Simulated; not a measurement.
# Pd3Y, a composed functional: a self-consistent calculation at fixed positions

Program: an electronic-structure code (development build), plane waves with its own PAW datasets. The cell is strained, with displaced atoms. It was generated, and needn't be a real material.

## Input

Lengths are in Å, energies in eV and positions fractional. Keys for the starting density, mixing and convergence are left out.

```yaml
crystal:
  lattice:
    - [4.14245, 0.014175, 0.013709]
    - [0.014175, 4.139072, -0.016724]
    - [0.013709, -0.016724, 4.123623]
  atoms:
    - { symbol: Pd, position: [0.023865, 0.48403, 0.523275] }
    - { symbol: Pd, position: [0.464178, 0.035162, 0.475111] }
    - { symbol: Pd, position: [0.483627, 0.518007, 0.980071] }
    - { symbol: "Y", position: [0.005558, 0.99986, 0.968321] }
kpoints:
  mp_grid: { grid: [3, 3, 3], shift: [0, 0, 0] }
magnetization:
  spin_polarized: false
scf:
  occupations: { method: fermi_dirac }
hamiltonian:
  pseudopotentials: { kind: paw }
  xc: { preset: r2scan0, exx: 0.238 }
basis:
  ecutwfc: 500
```

## Result

The hybrid ran on the mesh above. Its free energy and density were then corrected to a 4×4×5 mesh, by adding the change that an r2SCAN run showed between the two meshes.

- Free energy: -24816.7802 eV per cell, -6204.1951 eV per atom (its zero depends on the PAW datasets)
- Valence electrons: 65
- k-points at the start of the run: 14
- Spin: not polarised

Electrons near each atom are the smooth valence density's integral over a sphere (radii in Å: Pd 1.40, Y 1.40). The spheres may overlap, only waves up to 11 Å⁻¹ are summed, and the values aren't ionic charges.

| Atom | Electrons |
|---|---|
| Pd 1 | 17.45 |
| Pd 2 | 17.43 |
| Pd 3 | 17.41 |
| Y 4 | 8.92 |

Long-wave Fourier components of the smooth valence density, as its integral over the cell times exp(-iG·r), in electrons:

| h k l | d, Å | Re | Im |
|---|---|---|---|
| 1 0 0 | 4.142 | -6.99 | -7.05 |
| 0 1 0 | 4.139 | -7.41 | -2.93 |
| 0 0 1 | 4.123 | -7.15 | 3.05 |
| 1 1 0 | 2.938 | -6.45 | 0.18 |
| 0 1 -1 | 2.933 | -5.76 | 8.78 |
| 1 0 1 | 2.932 | -6.53 | 5.89 |
| 1 -1 0 | 2.918 | -5.21 | 0.16 |
| 1 0 -1 | 2.913 | -6.60 | -0.13 |
| 0 1 1 | 2.909 | -6.48 | 1.07 |
| 1 1 -1 | 2.394 | 31.8 | -2.64 |
| 1 -1 1 | 2.394 | 29.1 | 5.47 |
| 1 1 1 | 2.392 | 31.7 | 1.40 |
| 1 -1 -1 | 2.370 | 31.1 | 1.69 |
| 2 0 0 | 2.071 | 25.2 | 2.49 |

This state isn't known to be the ground state.
